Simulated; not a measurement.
# Pd2YbSi2, PBE: a self-consistent calculation at fixed positions

Program: an electronic-structure code (development build), plane waves with its own PAW datasets. The cell is strained, with displaced atoms. It was generated, and needn't be a real material.

## Input

Lengths are in Å, energies in eV and positions fractional. Keys for the starting density, mixing and convergence are left out.

```yaml
crystal:
  lattice:
    - [-0.014209, 4.079484, -0.026433]
    - [4.11445, -0.014209, -0.016451]
    - [2.069938, 2.06448, -5.01756]
  atoms:
    - { symbol: Pd, position: [0.75273, 0.252824, 0.504071] }
    - { symbol: Pd, position: [0.236159, 0.734357, 0.510467] }
    - { symbol: Yb, position: [0.018469, 0.003999, 0.998058] }
    - { symbol: Si, position: [0.373244, 0.409196, 0.23679] }
    - { symbol: Si, position: [0.631416, 0.61795, 0.757824] }
kpoints:
  mp_grid: { grid: [5, 5, 4], shift: [0.0, 0.5, 0.5] }
magnetization:
  spin_polarized: false
scf:
  occupations: { method: fermi_dirac, width: 0.0315 }
  lower_state_search: "off"
hamiltonian:
  pseudopotentials: { kind: paw }
  xc: pbe
basis:
  ecutwfc: 420
```

## Result

- Free energy: -29016.2894 eV per cell, -5803.2579 eV per atom (its zero depends on the PAW datasets)
- Energy extrapolated to zero smearing: -29016.2810 eV per cell
- Valence electrons: 68
- k-points at the start of the run: 50
- Spin: not polarised

Electrons near each atom are the smooth valence density's integral over a sphere (radii in Å: Pd 1.40, Yb 1.40, Si 1.40). The spheres may overlap, only waves up to 11 Å⁻¹ are summed, and the values aren't ionic charges.

| Atom | Electrons |
|---|---|
| Pd 1 | 17.62 |
| Pd 2 | 17.64 |
| Yb 3 | 22.03 |
| Si 4 | 3.72 |
| Si 5 | 3.83 |

Long-wave Fourier components of the smooth valence density, as its integral over the cell times exp(-iG·r), in electrons:

| h k l | d, Å | Re | Im |
|---|---|---|---|
| 0 0 1 | 4.996 | -9.61 | 1.65 |
| 0 1 1 | 3.815 | 17.2 | -0.08 |
| 1 0 1 | 3.794 | 14.7 | -1.93 |
| 0 1 0 | 3.794 | 14.0 | -0.28 |
| 1 0 0 | 3.760 | 17.3 | -2.06 |
| 1 -1 0 | 2.907 | -4.76 | -1.20 |
| 1 1 1 | 2.887 | -4.68 | -2.90 |
| 0 1 2 | 2.599 | 15.5 | -0.04 |
| 1 0 2 | 2.596 | 15.8 | -1.37 |
| 0 1 -1 | 2.579 | 17.1 | -0.49 |
| 1 0 -1 | 2.564 | 14.0 | -2.04 |
| 1 -1 1 | 2.516 | 34.5 | -2.13 |
| 1 1 2 | 2.515 | 34.2 | -2.00 |
| 1 -1 -1 | 2.509 | 34.1 | -0.72 |

This state isn't known to be the ground state.
